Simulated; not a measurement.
# PdAgNdAl3, PBE: a self-consistent calculation at fixed positions

Program: an electronic-structure code (development build), plane waves with its own PAW datasets. The cell is a crystal's, with a point defect. It was generated, and needn't be a real material.

## Input

Lengths are in Å, energies in eV and positions fractional. Keys for the starting density, mixing and convergence are left out.

```yaml
crystal:
  lattice:
    - [2.83241, 4.874807, 0.044386]
    - [-2.828587, 4.8726, 0.001733]
    - [0.033092, 0.020658, 4.365842]
  atoms:
    - { symbol: Pd, position: [0.329381, 0.351982, 0.993062] }
    - { symbol: Ag, position: [0.667838, 0.665154, 0.002365] }
    - { symbol: Nd, position: [0.99951, 0.002384, 0.009951] }
    - { symbol: Al, position: [0.497803, 0.515234, 0.492479] }
    - { symbol: Al, position: [0.488546, 0.009195, 0.50669] }
    - { symbol: Al, position: [0.003861, 0.498641, 0.501011] }
kpoints:
  mp_grid: { grid: [4, 4, 4], shift: [0.5, 0.5, 0.0] }
magnetization:
  spin_polarized: false
scf:
  occupations: { method: fermi_dirac }
  lower_state_search: "off"
hamiltonian:
  pseudopotentials: { kind: paw }
  xc: pbe
basis:
  ecutwfc: 420
```

## Result

- Free energy: -23508.7093 eV per cell, -3918.1182 eV per atom (its zero depends on the PAW datasets)
- Energy extrapolated to zero smearing: -23508.3744 eV per cell
- Valence electrons: 60
- k-points at the start of the run: 32
- Spin: not polarised

Electrons near each atom are the smooth valence density's integral over a sphere (radii in Å: Pd 1.40, Ag 1.40, Nd 1.40, Al 1.40). The spheres may overlap, only waves up to 11 Å⁻¹ are summed, and the values aren't ionic charges.

| Atom | Electrons |
|---|---|
| Pd 1 | 17.33 |
| Ag 2 | 18.22 |
| Nd 3 | 11.44 |
| Al 4 | 2.11 |
| Al 5 | 2.06 |
| Al 6 | 2.09 |

Long-wave Fourier components of the smooth valence density, as its integral over the cell times exp(-iG·r), in electrons:

| h k l | d, Å | Re | Im |
|---|---|---|---|
| 1 0 0 | 4.896 | -6.72 | 0.52 |
| 0 1 0 | 4.894 | -8.77 | 1.60 |
| 1 1 0 | 4.873 | -5.89 | -0.44 |
| 0 0 1 | 4.365 | 35.2 | -0.18 |
| 1 0 1 | 3.288 | -4.00 | 0.21 |
| 0 1 -1 | 3.271 | -6.96 | 2.04 |
| 1 1 1 | 3.267 | -4.65 | -0.97 |
| 0 1 1 | 3.244 | -5.75 | 0.81 |
| 1 1 -1 | 3.236 | -3.33 | 0.32 |
| 1 0 -1 | 3.230 | -5.35 | 1.42 |
| 1 -1 0 | 2.830 | 28.6 | 1.48 |
| 2 1 0 | 2.819 | 28.6 | -0.78 |
| 1 2 0 | 2.817 | 28.4 | -2.24 |
| 2 0 0 | 2.448 | -5.57 | -0.98 |

This state isn't known to be the ground state.
